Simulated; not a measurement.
# PbCs2Cl5, PBE: a self-consistent calculation at fixed positions

Program: an electronic-structure code (development build), plane waves with its own PAW datasets. The cell is a crystal's, with a point defect. It was generated, and needn't be a real material.

## Input

Lengths are in Å, energies in eV and positions fractional. Keys for the starting density, mixing and convergence are left out.

```yaml
crystal:
  lattice:
    - [-0.014979, 5.122817, 5.044187]
    - [5.210208, -0.060017, 5.089224]
    - [5.264685, 5.222331, -0.114494]
  atoms:
    - { symbol: Pb, position: [0.00686, 0.994446, 0.001848] }
    - { symbol: Cs, position: [0.251316, 0.237101, 0.258254] }
    - { symbol: Cs, position: [0.756261, 0.745584, 0.752014] }
    - { symbol: Cl, position: [0.785747, 0.22421, 0.230272] }
    - { symbol: Cl, position: [0.246828, 0.759002, 0.767116] }
    - { symbol: Cl, position: [0.755136, 0.238958, 0.754821] }
    - { symbol: Cl, position: [0.247374, 0.216577, 0.759069] }
    - { symbol: Cl, position: [0.792182, 0.755043, 0.215491] }
kpoints:
  mp_grid: { grid: [3, 3, 3], shift: [0.0, 0.5, 0.5] }
magnetization:
  spin_polarized: false
scf:
  occupations: { method: methfessel_paxton, width: 0.0541 }
  lower_state_search: "off"
hamiltonian:
  pseudopotentials: { kind: paw }
  xc: pbe
basis:
  ecutwfc: 420
```

## Result

- Free energy: -28654.9776 eV per cell, -3581.8722 eV per atom (its zero depends on the PAW datasets)
- Energy extrapolated to zero smearing: -28654.9773 eV per cell
- Valence electrons: 67
- k-points at the start of the run: 14
- Spin: not polarised

Electrons near each atom are the smooth valence density's integral over a sphere (radii in Å: Pb 1.40, Cs 1.40, Cl 1.28). The spheres may overlap, only waves up to 11 Å⁻¹ are summed, and the values aren't ionic charges.

| Atom | Electrons |
|---|---|
| Pb 1 | 12.28 |
| Cs 2 | 6.68 |
| Cs 3 | 6.68 |
| Cl 4 | 6.27 |
| Cl 5 | 6.25 |
| Cl 6 | 6.21 |
| Cl 7 | 6.27 |
| Cl 8 | 6.30 |

Long-wave Fourier components of the smooth valence density, as its integral over the cell times exp(-iG·r), in electrons:

| h k l | d, Å | Re | Im |
|---|---|---|---|
| 0 0 1 | 6.096 | 14.5 | 6.20 |
| 0 1 0 | 6.012 | 15.0 | -5.46 |
| 1 0 0 | 5.941 | 14.9 | 5.18 |
| 1 1 1 | 5.918 | 13.8 | 5.87 |
| 0 1 1 | 5.245 | 4.68 | 1.44 |
| 1 0 1 | 5.201 | 16.0 | -1.18 |
| 1 1 0 | 5.122 | 5.02 | -0.42 |
| 0 1 -1 | 3.707 | 13.2 | 1.03 |
| 1 1 2 | 3.706 | 13.0 | 0.93 |
| 1 0 -1 | 3.689 | 4.67 | 2.50 |
| 1 -1 0 | 3.679 | 12.9 | -1.44 |
| 1 2 1 | 3.640 | 4.29 | -0.34 |
| 2 1 1 | 3.594 | 12.7 | -1.25 |
| 0 1 2 | 3.180 | 6.45 | 3.97 |

This state isn't known to be the ground state.
